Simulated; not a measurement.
# Eu8Ge4, a composed functional: a self-consistent calculation at fixed positions

Program: an electronic-structure code (development build), plane waves with its own PAW datasets. The cell is strained, with displaced atoms. It was generated, and needn't be a real material.

## Input

Lengths are in Å, energies in eV and positions fractional. Keys for the starting density, mixing and convergence are left out.

```yaml
crystal:
  lattice:
    - [7.805605, -0.037024, 0.010716]
    - [-0.023887, 4.994031, 0.038809]
    - [0.012823, 0.071977, 9.230346]
  atoms:
    - { symbol: Eu, position: [0.993703, 0.277887, 0.695136] }
    - { symbol: Eu, position: [0.466382, 0.757901, 0.16577] }
    - { symbol: Eu, position: [0.545067, 0.3034, 0.822879] }
    - { symbol: Eu, position: [0.009022, 0.786902, 0.329776] }
    - { symbol: Ge, position: [0.259037, 0.268181, 0.425393] }
    - { symbol: Ge, position: [0.28355, 0.782046, 0.893954] }
    - { symbol: Ge, position: [0.749804, 0.297068, 0.102991] }
    - { symbol: Ge, position: [0.760842, 0.762054, 0.594337] }
    - { symbol: Eu, position: [0.155602, 0.214269, 0.083161] }
    - { symbol: Eu, position: [0.382139, 0.756125, 0.579192] }
    - { symbol: Eu, position: [0.656604, 0.255383, 0.435063] }
    - { symbol: Eu, position: [0.820884, 0.722857, 0.948494] }
kpoints:
  mp_grid: { grid: [3, 4, 2], shift: [0.0, 0.5, 0.0] }
magnetization:
  spin_polarized: false
scf:
  occupations: { method: fermi_dirac }
  lower_state_search: "off"
hamiltonian:
  pseudopotentials: { kind: paw }
  xc: { exchange: { rpbe: 0.41, rpw86: 0.59 }, correlation: lda }
basis:
  ecutwfc: 420
```

## Result

- Free energy: -88405.3244 eV per cell, -7367.1104 eV per atom (its zero depends on the PAW datasets)
- Energy extrapolated to zero smearing: -88404.0025 eV per cell
- Valence electrons: 192
- k-points at the start of the run: 12
- Spin: not polarised

Electrons near each atom are the smooth valence density's integral over a sphere (radii in Å: Eu 1.40, Ge 1.40). The spheres may overlap, only waves up to 11 Å⁻¹ are summed, and the values aren't ionic charges.

| Atom | Electrons |
|---|---|
| Eu 1 | 14.77 |
| Eu 2 | 14.79 |
| Eu 3 | 14.82 |
| Eu 4 | 14.78 |
| Ge 5 | 13.00 |
| Ge 6 | 12.99 |
| Ge 7 | 13.08 |
| Ge 8 | 13.06 |
| Eu 9 | 14.83 |
| Eu 10 | 14.85 |
| Eu 11 | 14.84 |
| Eu 12 | 14.94 |

Long-wave Fourier components of the smooth valence density, as its integral over the cell times exp(-iG·r), in electrons:

| h k l | d, Å | Re | Im |
|---|---|---|---|
| 0 0 1 | 9.229 | 0.47 | 1.61 |
| 1 0 0 | 7.805 | -6.38 | 4.64 |
| 1 0 1 | 5.968 | -3.27 | -2.96 |
| 1 0 -1 | 5.951 | 7.95 | 5.24 |
| 0 1 0 | 4.993 | -3.84 | 1.10 |
| 0 0 2 | 4.615 | 19.3 | -4.51 |
| 0 1 1 | 4.421 | -5.01 | -4.18 |
| 0 1 -1 | 4.364 | 0.52 | 7.77 |
| 1 -1 0 | 4.225 | 0.34 | -4.15 |
| 1 1 0 | 4.188 | 7.98 | -15.5 |
| 1 0 2 | 3.977 | 2.80 | 3.18 |
| 1 0 -2 | 3.967 | -13.7 | 3.40 |
| 2 0 0 | 3.903 | -15.0 | 4.57 |
| 1 -1 -1 | 3.858 | 1.35 | -2.01 |

A later search on this cell and these settings reached a state 1.4 meV per atom lower, so the state above isn't the ground state.
